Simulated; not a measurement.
# Mo2Se4, PBE: a self-consistent calculation at fixed positions

Program: an electronic-structure code (development build), plane waves with its own PAW datasets. The cell is a known structure type with other elements put in, at an estimated volume. It was generated, and needn't be a real material.

## Input

Lengths are in Å, energies in eV and positions fractional. Keys for the starting density, mixing and convergence are left out.

```yaml
crystal:
  lattice:
    - [1.663318, 2.880951, 0.0]
    - [-1.663318, 2.880951, 0.0]
    - [0.0, 0.0, 12.989721]
  atoms:
    - { symbol: Mo, position: [0.3333, 0.3334, 0.25] }
    - { symbol: Mo, position: [0.6666, 0.6667, 0.75] }
    - { symbol: Se, position: [0.3333, 0.3334, 0.621] }
    - { symbol: Se, position: [0.6666, 0.6667, 0.121] }
    - { symbol: Se, position: [0.3333, 0.3334, 0.879] }
    - { symbol: Se, position: [0.6667, 0.6667, 0.379] }
kpoints:
  mp_grid: { grid: [6, 6, 2], shift: [0.0, 0.0, 0.0] }
magnetization:
  spin_polarized: false
scf:
  occupations: { method: fermi_dirac }
  lower_state_search: "off"
hamiltonian:
  pseudopotentials: { kind: paw }
  xc: pbe
basis:
  ecutwfc: 420
```

## Result

- Free energy: -31792.3834 eV per cell, -5298.7306 eV per atom (its zero depends on the PAW datasets)
- Energy extrapolated to zero smearing: -31792.3826 eV per cell
- Valence electrons: 92
- k-points at the start of the run: 40
- Spin: not polarised

Electrons near each atom are the smooth valence density's integral over a sphere (radii in Å: Mo 1.40, Se 1.40). The spheres may overlap, only waves up to 11 Å⁻¹ are summed, and the values aren't ionic charges.

| Atom | Electrons |
|---|---|
| Mo 1 | 12.76 |
| Mo 2 | 12.76 |
| Se 3 | 15.14 |
| Se 4 | 15.14 |
| Se 5 | 15.14 |
| Se 6 | 15.14 |

Long-wave Fourier components of the smooth valence density, as its integral over the cell times exp(-iG·r), in electrons:

| h k l | d, Å | Re | Im |
|---|---|---|---|
| 0 0 2 | 6.495 | -21.3 | 0.00 |
| 0 0 4 | 3.247 | -28.7 | 0.00 |
| 0 1 0 | 2.881 | -28.6 | 0.01 |
| 1 0 0 | 2.881 | -28.6 | -0.01 |
| 1 1 0 | 2.881 | -28.6 | 0.00 |
| 0 1 1 | 2.813 | 12.4 | 0.00 |
| 0 1 -1 | 2.813 | -12.4 | 0.00 |
| 1 0 1 | 2.813 | 12.4 | 0.00 |
| 1 0 -1 | 2.813 | -12.4 | 0.00 |
| 1 1 1 | 2.813 | -12.4 | 0.00 |
| 1 1 -1 | 2.813 | 12.4 | -0.01 |
| 0 1 2 | 2.634 | 5.56 | 0.00 |
| 0 1 -2 | 2.634 | 5.56 | 0.00 |
| 1 0 2 | 2.634 | 5.56 | 0.01 |

This state isn't known to be the ground state.
